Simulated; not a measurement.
# CuNdNa2O2, PBE: a self-consistent calculation at fixed positions

Program: an electronic-structure code (development build), plane waves with its own PAW datasets. The cell is a known structure type with other elements put in, then strained and with its atoms displaced. It was generated, and needn't be a real material.

## Input

Lengths are in Å, energies in eV and positions fractional. Keys for the starting density, mixing and convergence are left out.

```yaml
crystal:
  lattice:
    - [-0.007556, 4.101776, 0.04952]
    - [4.333383, -0.007556, -0.022224]
    - [2.190882, 1.98479, -5.338003]
  atoms:
    - { symbol: Cu, position: [0.020322, 0.987404, 0.011751] }
    - { symbol: Nd, position: [0.589903, 0.599143, 0.824463] }
    - { symbol: Na, position: [0.246799, 0.77143, 0.459111] }
    - { symbol: Na, position: [0.767713, 0.266482, 0.468561] }
    - { symbol: O, position: [0.840531, 0.84704, 0.338915] }
    - { symbol: O, position: [0.148888, 0.15441, 0.686363] }
kpoints:
  mp_grid: { grid: [5, 5, 4], shift: [0.5, 0.5, 0.5] }
magnetization:
  spin_polarized: false
scf:
  occupations: { method: fermi_dirac }
  lower_state_search: "off"
hamiltonian:
  pseudopotentials: { kind: paw }
  xc: pbe
basis:
  ecutwfc: 420
```

## Result

- Free energy: -18061.8595 eV per cell, -3010.3099 eV per atom (its zero depends on the PAW datasets)
- Energy extrapolated to zero smearing: -18061.4680 eV per cell
- Valence electrons: 63
- k-points at the start of the run: 50
- Spin: not polarised

Electrons near each atom are the smooth valence density's integral over a sphere (radii in Å: Cu 1.40, Nd 1.40, Na 1.40, O 0.95). The spheres may overlap, only waves up to 11 Å⁻¹ are summed, and the values aren't ionic charges.

| Atom | Electrons |
|---|---|
| Cu 1 | 19.59 |
| Nd 2 | 11.62 |
| Na 3 | 8.77 |
| Na 4 | 8.60 |
| O 5 | 5.72 |
| O 6 | 5.65 |

Long-wave Fourier components of the smooth valence density, as its integral over the cell times exp(-iG·r), in electrons:

| h k l | d, Å | Re | Im |
|---|---|---|---|
| 0 0 1 | 5.350 | 1.45 | 5.02 |
| 0 1 1 | 4.031 | 13.4 | -4.45 |
| 0 1 0 | 4.002 | 15.1 | 6.45 |
| 1 0 0 | 3.860 | 15.5 | 2.72 |
| 1 0 1 | 3.799 | 11.8 | -8.04 |
| 1 -1 0 | 2.984 | 16.3 | -3.22 |
| 1 1 1 | 2.974 | 16.4 | -3.59 |
| 0 1 2 | 2.768 | 5.03 | -5.75 |
| 0 1 -1 | 2.740 | 5.68 | 7.57 |
| 1 0 -1 | 2.723 | 5.62 | 4.22 |
| 0 0 2 | 2.675 | 17.1 | 8.98 |
| 1 0 2 | 2.660 | 6.79 | -7.73 |
| 1 -1 -1 | 2.633 | 24.7 | -9.01 |
| 1 1 0 | 2.610 | 24.8 | -7.89 |

This state isn't known to be the ground state.
